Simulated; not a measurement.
# Sm4Zn8, r2SCAN: a self-consistent calculation at fixed positions

Program: an electronic-structure code (development build), plane waves with its own PAW datasets. The cell is a slab in vacuum. It was generated, and needn't be a real material.

## Input

Lengths are in Å, energies in eV and positions fractional. Keys for the starting density, mixing and convergence are left out.

```yaml
crystal:
  lattice:
    - [6.092421, 0.0, 0.0]
    - [2.884286, -5.206041, 0.0]
    - [0.0, 0.0, 25.15646524]
  atoms:
    - { symbol: Sm, position: [0.044063, 0.072065, 0.33788531] }
    - { symbol: Sm, position: [0.404638, 0.386119, 0.53644566] }
    - { symbol: Sm, position: [0.382461, 0.40216, 0.38987544] }
    - { symbol: Sm, position: [0.712119, 0.704923, 0.5891469] }
    - { symbol: Zn, position: [0.892381, 0.887485, 0.46542386] }
    - { symbol: Zn, position: [0.230188, 0.232012, 0.65844733] }
    - { symbol: Zn, position: [0.723819, 0.723861, 0.36588897] }
    - { symbol: Zn, position: [0.069123, 0.047507, 0.55889332] }
    - { symbol: Zn, position: [0.407599, 0.869304, 0.463151] }
    - { symbol: Zn, position: [0.743028, 0.198878, 0.66211469] }
    - { symbol: Zn, position: [0.897007, 0.379462, 0.46458086] }
    - { symbol: Zn, position: [0.232103, 0.711107, 0.66146762] }
kpoints:
  mp_grid: { grid: [4, 4, 1], shift: [0.0, 0.5, 0.0] }
magnetization:
  spin_polarized: false
scf:
  occupations: { method: fermi_dirac }
hamiltonian:
  pseudopotentials: { kind: paw }
  xc: r2scan
efield:
  axis: 3
  dipole_correction: true
basis:
  ecutwfc: 500
```

## Result

- Free energy: -59615.0992 eV per cell, -4967.9249 eV per atom (its zero depends on the PAW datasets)
- Energy extrapolated to zero smearing: -59614.7796 eV per cell
- Valence electrons: 160
- k-points at the start of the run: 8
- Spin: not polarised

Electrons near each atom are the smooth valence density's integral over a sphere (radii in Å: Sm 1.40, Zn 1.40). The spheres may overlap, only waves up to 11 Å⁻¹ are summed, and the values aren't ionic charges.

| Atom | Electrons |
|---|---|
| Sm 1 | 13.62 |
| Sm 2 | 13.60 |
| Sm 3 | 13.61 |
| Sm 4 | 13.59 |
| Zn 5 | 10.97 |
| Zn 6 | 10.92 |
| Zn 7 | 10.96 |
| Zn 8 | 11.00 |
| Zn 9 | 10.99 |
| Zn 10 | 10.90 |
| Zn 11 | 10.99 |
| Zn 12 | 10.91 |

Long-wave Fourier components of the smooth valence density, as its integral over the cell times exp(-iG·r), in electrons:

| h k l | d, Å | Re | Im |
|---|---|---|---|
| 0 0 1 | 25.157 | -122 | 6.21 |
| 0 0 2 | 12.578 | 40.2 | -4.45 |
| 0 0 3 | 8.386 | 23.1 | -4.27 |
| 0 0 4 | 6.289 | -30.3 | 10.7 |
| 1 0 0 | 5.329 | 7.01 | -3.88 |
| 1 0 1 | 5.213 | 3.37 | -2.57 |
| 1 0 -1 | 5.213 | -9.56 | 4.00 |
| 0 1 0 | 5.206 | 5.76 | -4.30 |
| 1 1 0 | 5.187 | 9.89 | -6.18 |
| 0 1 1 | 5.098 | 2.95 | -1.44 |
| 0 1 -1 | 5.098 | -7.93 | 2.57 |
| 1 1 1 | 5.080 | -10.1 | 9.17 |
| 1 1 -1 | 5.080 | 0.53 | 0.67 |
| 0 0 5 | 5.031 | -2.22 | -7.57 |

This state isn't known to be the ground state.
